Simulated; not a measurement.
# Au4Na2, PBE0: a self-consistent calculation at fixed positions

Program: an electronic-structure code (development build), plane waves with its own PAW datasets. The cell is a known structure type with other elements put in, then strained and with its atoms displaced. It was generated, and needn't be a real material.

## Input

Lengths are in Å, energies in eV and positions fractional. Keys for the starting density, mixing and convergence are left out.

```yaml
crystal:
  lattice:
    - [-0.011317, 4.631833, -0.04756]
    - [3.560947, -2.365216, 3.658389]
    - [3.698117, 2.347451, -3.795531]
  atoms:
    - { symbol: Au, position: [0.365918, 0.238546, 0.066184] }
    - { symbol: Au, position: [0.367726, 0.909779, 0.68634] }
    - { symbol: Au, position: [0.659018, 0.080681, 0.261981] }
    - { symbol: Au, position: [0.641148, 0.78921, 0.934145] }
    - { symbol: Na, position: [0.998316, 0.68418, 0.295185] }
    - { symbol: Na, position: [0.03575, 0.296015, 0.711169] }
kpoints:
  mp_grid: { grid: [3, 3, 2], shift: [0, 0, 0] }
magnetization:
  spin_polarized: false
scf:
  occupations: { method: fermi_dirac }
hamiltonian:
  pseudopotentials: { kind: paw }
  xc: pbe0
basis:
  ecutwfc: 420
```

## Result

The hybrid ran on the mesh above. Its free energy and density were then corrected to a 5×4×4 mesh, by adding the change that a PBE run showed between the two meshes.

- Free energy: -55569.6206 eV per cell, -9261.6034 eV per atom (its zero depends on the PAW datasets)
- Valence electrons: 94
- k-points at the start of the run: 10
- Spin: not polarised

Electrons near each atom are the smooth valence density's integral over a sphere (radii in Å: Au 1.40, Na 1.40). The spheres may overlap, only waves up to 11 Å⁻¹ are summed, and the values aren't ionic charges.

| Atom | Electrons |
|---|---|
| Au 1 | 17.95 |
| Au 2 | 18.07 |
| Au 3 | 18.34 |
| Au 4 | 18.17 |
| Na 5 | 8.35 |
| Na 6 | 8.35 |

Long-wave Fourier components of the smooth valence density, as its integral over the cell times exp(-iG·r), in electrons:

| h k l | d, Å | Re | Im |
|---|---|---|---|
| 0 0 1 | 5.285 | 17.9 | -1.16 |
| 0 1 0 | 5.083 | 27.0 | 0.04 |
| 1 -1 1 | 3.964 | 12.0 | 3.75 |
| 1 -1 0 | 3.913 | -11.1 | 4.75 |
| 1 0 1 | 3.894 | -1.84 | 2.88 |
| 1 0 0 | 3.889 | -21.1 | 0.28 |
| 0 1 -1 | 3.700 | 11.1 | -3.33 |
| 0 1 1 | 3.627 | -11.3 | -2.41 |
| 1 -1 2 | 2.736 | 19.8 | 0.97 |
| 1 0 2 | 2.698 | -29.0 | 3.15 |
| 1 0 -1 | 2.693 | -23.5 | 3.76 |
| 1 -1 -1 | 2.686 | 28.6 | 0.18 |
| 1 -2 1 | 2.685 | 31.5 | 0.82 |
| 1 -2 0 | 2.655 | -13.0 | 8.08 |

This state isn't known to be the ground state.
